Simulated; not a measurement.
# S2NaCr, revPBE with spin-orbit coupling: a self-consistent calculation at fixed positions

Program: an electronic-structure code (development build), plane waves with its own PAW datasets. The cell is a crystal's, with a point defect. It was generated, and needn't be a real material.

## Input

Lengths are in Å, energies in eV and positions fractional. Keys for the starting density, mixing and convergence are left out.

```yaml
crystal:
  lattice:
    - [3.556019, 0.032731, 0.032647]
    - [-1.749664, 3.107968, 0.009978]
    - [-1.708546, 1.08091, 6.310507]
  atoms:
    - { symbol: S, position: [0.458099, 0.471241, 0.506133] }
    - { symbol: Na, position: [0.217384, 0.696036, 0.774672] }
    - { symbol: S, position: [0.796377, 0.316828, 0.225764] }
    - { symbol: Cr, position: [0.025406, 0.02258, 0.984545], spin: 3, spin_axis: [0.99992, 0.0092, 0.00918] }
kpoints:
  mp_grid: { grid: [6, 6, 3], shift: [0.5, 0.0, 0.5] }
magnetization:
  noncollinear: true
  spin_orbit: true
scf:
  occupations: { method: fermi_dirac }
hamiltonian:
  pseudopotentials: { kind: paw_fr }
  xc: revpbe
basis:
  ecutwfc: 420
```

## Result

- Free energy: -6675.7173 eV per cell, -1668.9293 eV per atom (its zero depends on the PAW datasets)
- Energy extrapolated to zero smearing: -6675.6811 eV per cell
- Valence electrons: 35
- k-points at the start of the run: 108
- Spin: spinor wavefunctions
- Total spin moment of the cell: about (3.4, 0.0, 0.0) μB

Electrons near each atom are the smooth valence density's integral over a sphere (radii in Å: S 1.32, Na 1.40, Cr 1.40). The spheres may overlap, only waves up to 11 Å⁻¹ are summed, and the values aren't ionic charges. The spin moments are the program's own, under a smooth weight round each atom that overlaps its neighbours', so an atom can show some of a neighbour's spin and they needn't add up to the total.

| Atom | Electrons | Spin moment (x, y, z), μB |
|---|---|---|
| S 1 | 5.14 | -0.27, 0.00, 0.00 |
| Na 2 | 8.71 | 0.16, 0.00, 0.00 |
| S 3 | 5.18 | -0.21, 0.00, 0.00 |
| Cr 4 | 13.07 | 3.32, 0.03, 0.03 |

Long-wave Fourier components of the smooth valence density, as the integral over the cell of the density times exp(-iG·r), in electrons:

| h k l | d, Å | Re | Im |
|---|---|---|---|
| 0 0 1 | 6.317 | 9.44 | 4.57 |
| 0 0 2 | 3.158 | 3.32 | 2.60 |
| 1 0 0 | 3.085 | 8.89 | -6.17 |
| 0 1 0 | 3.074 | 3.47 | 2.04 |
| 1 -1 -1 | 3.023 | 6.54 | 2.61 |
| 0 1 1 | 2.982 | 2.92 | -0.68 |
| 1 0 -1 | 2.937 | 3.00 | -2.75 |
| 1 -1 0 | 2.924 | 2.79 | 0.51 |
| 1 0 1 | 2.632 | 18.8 | -0.04 |
| 0 1 -1 | 2.588 | 17.0 | 0.32 |
| 1 -1 -2 | 2.565 | 17.9 | -0.73 |
| 0 1 2 | 2.431 | 6.78 | -4.12 |
| 1 -1 1 | 2.393 | 4.27 | -3.69 |
| 1 0 -2 | 2.377 | 2.30 | 0.73 |

This state isn't known to be the ground state.
